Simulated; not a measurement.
# YbAuBi, revPBE: a self-consistent calculation at fixed positions

Program: an electronic-structure code (development build), plane waves with its own PAW datasets. The cell is a crystal's, with a point defect. It was generated, and needn't be a real material.

## Input

Lengths are in Å, energies in eV and positions fractional. Keys for the starting density, mixing and convergence are left out.

```yaml
crystal:
  lattice:
    - [-0.021816, 3.418736, 3.364146]
    - [3.360359, 0.007147, 3.335183]
    - [3.396464, 3.425879, -0.028959]
  atoms:
    - { symbol: Yb, position: [0.217675, 0.261891, 0.299516] }
    - { symbol: Au, position: [0.476314, 0.545088, 0.48407] }
    - { symbol: Bi, position: [0.027931, 0.960477, 0.045307] }
kpoints:
  mp_grid: { grid: [5, 5, 5], shift: [0.0, 0.0, 0.5] }
magnetization:
  spin_polarized: false
scf:
  occupations: { method: fermi_dirac }
  lower_state_search: "off"
hamiltonian:
  pseudopotentials: { kind: paw }
  xc: revpbe
basis:
  ecutwfc: 420
```

## Result

- Free energy: -39370.9790 eV per cell, -13123.6597 eV per atom (its zero depends on the PAW datasets)
- Energy extrapolated to zero smearing: -39370.9092 eV per cell
- Valence electrons: 58
- k-points at the start of the run: 63
- Spin: not polarised

Electrons near each atom are the smooth valence density's integral over a sphere (radii in Å: Yb 1.40, Au 1.40, Bi 1.40). The spheres may overlap, only waves up to 11 Å⁻¹ are summed, and the values aren't ionic charges.

| Atom | Electrons |
|---|---|
| Yb 1 | 22.27 |
| Au 2 | 17.86 |
| Bi 3 | 13.03 |

Long-wave Fourier components of the smooth valence density, as the integral over the cell of the density times exp(-iG·r), in electrons:

| h k l | d, Å | Re | Im |
|---|---|---|---|
| 0 0 1 | 3.943 | -10.2 | -22.1 |
| 1 0 0 | 3.932 | -0.30 | -22.2 |
| 1 1 1 | 3.898 | -0.94 | 16.7 |
| 0 1 0 | 3.887 | -5.29 | -12.2 |
| 1 0 1 | 3.419 | 3.12 | 1.12 |
| 0 1 1 | 3.389 | 5.34 | 3.96 |
| 1 1 0 | 3.364 | 4.21 | -3.33 |
| 1 1 2 | 2.412 | 27.0 | -8.93 |
| 1 0 -1 | 2.408 | 27.6 | 8.07 |
| 1 -1 0 | 2.402 | 27.3 | 5.30 |
| 2 1 1 | 2.398 | 28.7 | -0.90 |
| 0 1 -1 | 2.398 | 27.3 | 2.83 |
| 1 2 1 | 2.367 | 27.8 | -6.15 |
| 1 0 2 | 2.062 | 1.38 | 5.55 |

This state isn't known to be the ground state.
